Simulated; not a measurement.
# S8Lu4Cd2Se, PBE: a self-consistent calculation at fixed positions

Program: an electronic-structure code (development build), plane waves with its own PAW datasets. The cell is a crystal's, with a point defect. It was generated, and needn't be a real material.

## Input

Lengths are in Å, energies in eV and positions fractional. Keys for the starting density, mixing and convergence are left out.

```yaml
crystal:
  lattice:
    - [0.120238, 5.863661, 5.80839]
    - [5.921367, 0.118776, 5.809852]
    - [5.8449, 5.788655, 0.195243]
  atoms:
    - { symbol: S, position: [0.362936, 0.38056, 0.392071] }
    - { symbol: S, position: [0.384998, 0.868994, 0.872854] }
    - { symbol: S, position: [0.365781, 0.369444, 0.871158] }
    - { symbol: S, position: [0.868713, 0.362828, 0.876223] }
    - { symbol: S, position: [0.868103, 0.378974, 0.372681] }
    - { symbol: S, position: [0.873374, 0.867244, 0.863391] }
    - { symbol: S, position: [0.380361, 0.854454, 0.394741] }
    - { symbol: S, position: [0.877476, 0.86937, 0.377387] }
    - { symbol: Lu, position: [0.624331, 0.624725, 0.622802] }
    - { symbol: Lu, position: [0.102512, 0.645642, 0.633067] }
    - { symbol: Lu, position: [0.641342, 0.622217, 0.109138] }
    - { symbol: Lu, position: [0.608546, 0.113003, 0.63348] }
    - { symbol: Cd, position: [0.991713, 0.008342, 0.999553] }
    - { symbol: Cd, position: [0.259365, 0.254705, 0.262608] }
    - { symbol: Se, position: [0.598996, 0.214891, 0.05373] }
kpoints:
  mp_grid: { grid: [3, 3, 3], shift: [0.5, 0.5, 0.5] }
magnetization:
  spin_polarized: false
scf:
  occupations: { method: fermi_dirac }
  lower_state_search: "off"
hamiltonian:
  pseudopotentials: { kind: paw }
  xc: pbe
basis:
  ecutwfc: 420
```

## Result

- Free energy: -88140.8157 eV per cell, -5876.0544 eV per atom (its zero depends on the PAW datasets)
- Energy extrapolated to zero smearing: -88140.7578 eV per cell
- Valence electrons: 204
- k-points at the start of the run: 14
- Spin: not polarised

Electrons near each atom are the smooth valence density's integral over a sphere (radii in Å: S 1.32, Lu 1.40, Cd 1.40, Se 1.40). The spheres may overlap, only waves up to 11 Å⁻¹ are summed, and the values aren't ionic charges.

| Atom | Electrons |
|---|---|
| S 1 | 5.34 |
| S 2 | 5.34 |
| S 3 | 5.34 |
| S 4 | 5.42 |
| S 5 | 5.28 |
| S 6 | 5.37 |
| S 7 | 5.30 |
| S 8 | 5.34 |
| Lu 9 | 22.66 |
| Lu 10 | 22.73 |
| Lu 11 | 22.65 |
| Lu 12 | 22.67 |
| Cd 13 | 18.82 |
| Cd 14 | 18.90 |
| Se 15 | 15.18 |

Long-wave Fourier components of the smooth valence density, as its integral over the cell times exp(-iG·r), in electrons:

| h k l | d, Å | Re | Im |
|---|---|---|---|
| 1 1 1 | 6.826 | -0.35 | -5.22 |
| 0 1 0 | 6.640 | -8.87 | 2.21 |
| 1 0 0 | 6.640 | -24.7 | 25.5 |
| 0 0 1 | 6.523 | 0.23 | 13.3 |
| 0 1 1 | 5.820 | -7.58 | -12.9 |
| 1 0 1 | 5.764 | -7.74 | 14.9 |
| 1 1 0 | 5.707 | -0.39 | 14.4 |
| 1 2 1 | 4.146 | 42.7 | -17.9 |
| 2 1 1 | 4.125 | 17.8 | -4.79 |
| 1 1 2 | 4.109 | 42.5 | -1.68 |
| 1 -1 0 | 4.082 | 22.5 | -14.3 |
| 1 0 -1 | 4.007 | 19.6 | 8.78 |
| 0 1 -1 | 3.989 | 38.2 | -14.9 |
| 1 2 2 | 3.552 | 53.3 | -44.5 |

This state isn't known to be the ground state.
